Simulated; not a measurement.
# BVO3, LDA: a self-consistent calculation at fixed positions

Program: an electronic-structure code (development build), plane waves with its own PAW datasets. The cell is a known structure type with other elements put in, at an estimated volume. It was generated, and needn't be a real material.

## Input

Lengths are in Å, energies in eV and positions fractional. Keys for the starting density, mixing and convergence are left out.

```yaml
crystal:
  lattice:
    - [3.47341771, 0.0, 0.0]
    - [0.0, 3.47341771, 0.0]
    - [0.0, 0.0, 3.47341771]
  atoms:
    - { symbol: B, position: [0.0, 0.0, 0.0] }
    - { symbol: V, position: [0.5, 0.5, 0.5] }
    - { symbol: O, position: [0.0, 0.5, 0.5] }
    - { symbol: O, position: [0.5, 0.0, 0.5] }
    - { symbol: O, position: [0.5, 0.5, 0.0] }
kpoints:
  mp_grid: { grid: [5, 5, 5], shift: [0.0, 0.0, 0.0] }
magnetization:
  spin_polarized: false
scf:
  occupations: { method: fermi_dirac, width: 0.0298 }
  lower_state_search: "off"
hamiltonian:
  pseudopotentials: { kind: paw }
  xc: lda
basis:
  ecutwfc: 420
```

## Result

- Free energy: -4671.1021 eV per cell, -934.2204 eV per atom (its zero depends on the PAW datasets)
- Energy extrapolated to zero smearing: -4671.0976 eV per cell
- Valence electrons: 34
- k-points at the start of the run: 10
- Spin: not polarised

Electrons near each atom are the smooth valence density's integral over a sphere (radii in Å: B 1.15, V 1.40, O 0.95). The spheres may overlap, only waves up to 11 Å⁻¹ are summed, and the values aren't ionic charges.

| Atom | Electrons |
|---|---|
| B 1 | 1.90 |
| V 2 | 16.11 |
| O 3 | 5.84 |
| O 4 | 5.84 |
| O 5 | 5.84 |

Long-wave Fourier components of the smooth valence density, as the integral over the cell of the density times exp(-iG·r), in electrons:

| h k l | d, Å | Re | Im |
|---|---|---|---|
| 0 0 1 | 3.473 | -12.4 | 0.00 |
| 0 1 0 | 3.473 | -12.4 | 0.00 |
| 1 0 0 | 3.473 | -12.4 | 0.00 |
| 0 1 1 | 2.456 | 3.86 | 0.00 |
| 0 1 -1 | 2.456 | 3.86 | 0.00 |
| 1 0 1 | 2.456 | 3.86 | 0.00 |
| 1 0 -1 | 2.456 | 3.86 | 0.00 |
| 1 1 0 | 2.456 | 3.86 | 0.00 |
| 1 -1 0 | 2.456 | 3.86 | 0.00 |
| 1 1 1 | 2.005 | 3.82 | 0.00 |
| 1 1 -1 | 2.005 | 3.82 | 0.00 |
| 1 -1 1 | 2.005 | 3.82 | 0.00 |
| 1 -1 -1 | 2.005 | 3.82 | 0.00 |
| 0 0 2 | 1.737 | 12.2 | 0.00 |

This state isn't known to be the ground state.
